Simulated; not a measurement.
# V2Ga2Na2O10, r2SCAN: a self-consistent calculation at fixed positions

Program: an electronic-structure code (development build), plane waves with its own PAW datasets. The cell is a slab in vacuum. It was generated, and needn't be a real material.

## Input

Lengths are in Å, energies in eV and positions fractional. Keys for the starting density, mixing and convergence are left out.

```yaml
crystal:
  lattice:
    - [6.518582, 0.0, 0.0]
    - [-0.045515, 8.514611, 0.0]
    - [0.0, 0.0, 23.06983662]
  atoms:
    - { symbol: V, position: [0.72614, 0.26581, 0.3849181], spin: 2.0 }
    - { symbol: V, position: [0.234371, 0.766143, 0.36844648], spin: 2.0 }
    - { symbol: Ga, position: [0.101282, 0.448565, 0.44389079] }
    - { symbol: Ga, position: [0.37139, 0.936055, 0.58427396] }
    - { symbol: Na, position: [0.873281, 0.410745, 0.57535208] }
    - { symbol: Na, position: [0.599268, 0.913489, 0.455124] }
    - { symbol: O, position: [0.373832, 0.18873, 0.58352934] }
    - { symbol: O, position: [0.089956, 0.681795, 0.44884196] }
    - { symbol: O, position: [0.760211, 0.045876, 0.40981631] }
    - { symbol: O, position: [0.722242, 0.54108, 0.6173149] }
    - { symbol: O, position: [0.996198, 0.325818, 0.40472784] }
    - { symbol: O, position: [0.476109, 0.823371, 0.63155352] }
    - { symbol: O, position: [0.201786, 0.461369, 0.61456725] }
    - { symbol: O, position: [0.261751, 0.962247, 0.40975903] }
    - { symbol: O, position: [0.965721, 0.180845, 0.6297021] }
    - { symbol: O, position: [0.492929, 0.685864, 0.40254201] }
kpoints:
  mp_grid: { grid: [3, 2, 1], shift: [0.0, 0.0, 0.0] }
magnetization:
  spin_polarized: true
scf:
  occupations: { method: fermi_dirac }
hamiltonian:
  pseudopotentials: { kind: paw }
  xc: r2scan
efield:
  axis: 3
  dipole_correction: true
  amplitude: -0.204
basis:
  ecutwfc: 500
```

## Result

- Free energy: -22047.0482 eV per cell, -1377.9405 eV per atom (its zero depends on the PAW datasets)
- Energy extrapolated to zero smearing: -22046.9497 eV per cell
- Valence electrons: 130
- k-points at the start of the run: 4
- Spin: collinear
- Total spin moment of the cell: about -2.0 μB

Electrons near each atom are the smooth valence density's integral over a sphere (radii in Å: V 1.40, Ga 1.40, Na 1.40, O 0.95). The spheres may overlap, only waves up to 11 Å⁻¹ are summed, and the values aren't ionic charges. The spin moments are the program's own, from other spheres that don't overlap.

| Atom | Electrons | Spin moment, μB |
|---|---|---|
| V 1 | 12.03 | 1.79 |
| V 2 | 11.99 | 1.35 |
| Ga 3 | 13.22 | 0.02 |
| Ga 4 | 12.69 | 0.01 |
| Na 5 | 8.82 | -0.01 |
| Na 6 | 8.65 | 0.00 |
| O 7 | 5.26 | -0.90 |
| O 8 | 5.46 | 0.08 |
| O 9 | 5.50 | -0.49 |
| O 10 | 5.21 | -1.32 |
| O 11 | 5.91 | -0.01 |
| O 12 | 5.61 | 0.03 |
| O 13 | 5.10 | -1.67 |
| O 14 | 5.42 | -0.49 |
| O 15 | 5.13 | -1.60 |
| O 16 | 5.44 | -0.41 |

Long-wave Fourier components of the smooth valence density, as its integral over the cell times exp(-iG·r), in electrons:

| h k l | d, Å | Re | Im |
|---|---|---|---|
| 0 0 1 | 23.070 | -106 | -9.43 |
| 0 0 2 | 11.535 | 45.9 | 16.2 |
| 0 1 0 | 8.515 | -0.06 | 0.89 |
| 0 1 1 | 7.988 | 5.01 | -1.39 |
| 0 1 -1 | 7.988 | -4.28 | 0.88 |
| 0 0 3 | 7.690 | 20.3 | -19.2 |
| 0 1 2 | 6.850 | -8.14 | 0.65 |
| 0 1 -2 | 6.850 | 6.05 | -1.86 |
| 1 0 0 | 6.519 | 0.95 | -11.6 |
| 1 0 1 | 6.273 | -1.30 | 3.69 |
| 1 0 -1 | 6.273 | -1.79 | 15.3 |
| 0 0 4 | 5.768 | -63.9 | 18.6 |
| 0 1 3 | 5.707 | 8.49 | -0.13 |
| 0 1 -3 | 5.707 | -5.30 | -0.42 |

This state isn't known to be the ground state.
